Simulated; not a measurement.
# Al4Th2, PBE: a self-consistent calculation at fixed positions

Program: an electronic-structure code (development build), plane waves with its own PAW datasets. The cell is disordered. It was generated, and needn't be a real material.

## Input

Lengths are in Å, energies in eV and positions fractional. Keys for the starting density, mixing and convergence are left out.

```yaml
crystal:
  lattice:
    - [5.680479, -0.865246, 0.081411]
    - [-0.733624, 5.339323, 0.977149]
    - [0.878563, 0.869274, 5.572885]
  atoms:
    - { symbol: Al, position: [0.135939, 0.15059, 0.973434] }
    - { symbol: Al, position: [0.704763, 0.926642, 0.320415] }
    - { symbol: Al, position: [0.572667, 0.465445, 0.255195] }
    - { symbol: Al, position: [0.100894, 0.492797, 0.193011] }
    - { symbol: Th, position: [0.662588, 0.138939, 0.76588] }
    - { symbol: Th, position: [0.130668, 0.810368, 0.564723] }
kpoints:
  mp_grid: { grid: [4, 4, 4], shift: [0.5, 0.5, 0.5] }
magnetization:
  spin_polarized: false
scf:
  occupations: { method: fermi_dirac }
  lower_state_search: "off"
hamiltonian:
  pseudopotentials: { kind: paw }
  xc: pbe
basis:
  ecutwfc: 420
```

## Result

- Free energy: -28616.6962 eV per cell, -4769.4494 eV per atom (its zero depends on the PAW datasets)
- Energy extrapolated to zero smearing: -28616.6053 eV per cell
- Valence electrons: 36
- k-points at the start of the run: 32
- Spin: not polarised

Electrons near each atom are the smooth valence density's integral over a sphere (radii in Å: Al 1.40, Th 1.40). The spheres may overlap, only waves up to 11 Å⁻¹ are summed, and the values aren't ionic charges.

| Atom | Electrons |
|---|---|
| Al 1 | 2.07 |
| Al 2 | 2.16 |
| Al 3 | 1.89 |
| Al 4 | 1.95 |
| Th 5 | 8.53 |
| Th 6 | 8.49 |

Long-wave Fourier components of the smooth valence density, as the integral over the cell of the density times exp(-iG·r), in electrons:

| h k l | d, Å | Re | Im |
|---|---|---|---|
| 1 0 0 | 5.351 | 1.82 | 1.10 |
| 0 0 1 | 5.273 | -5.01 | 6.30 |
| 0 1 0 | 4.912 | 6.92 | 0.15 |
| 0 1 1 | 4.487 | 1.10 | -0.72 |
| 1 -1 0 | 4.447 | -7.94 | -3.53 |
| 1 0 1 | 4.329 | -5.45 | 2.09 |
| 1 -1 -1 | 3.619 | 0.27 | 10.4 |
| 1 0 -1 | 3.363 | -0.36 | 3.22 |
| 1 1 1 | 3.281 | -7.78 | 1.48 |
| 1 -1 1 | 3.215 | 3.12 | -1.34 |
| 1 1 0 | 3.129 | 4.53 | 5.33 |
| 0 1 -1 | 3.084 | -2.94 | -7.95 |
| 2 -1 0 | 2.778 | -2.14 | -3.44 |
| 0 1 2 | 2.775 | 1.91 | 4.01 |

This state isn't known to be the ground state.
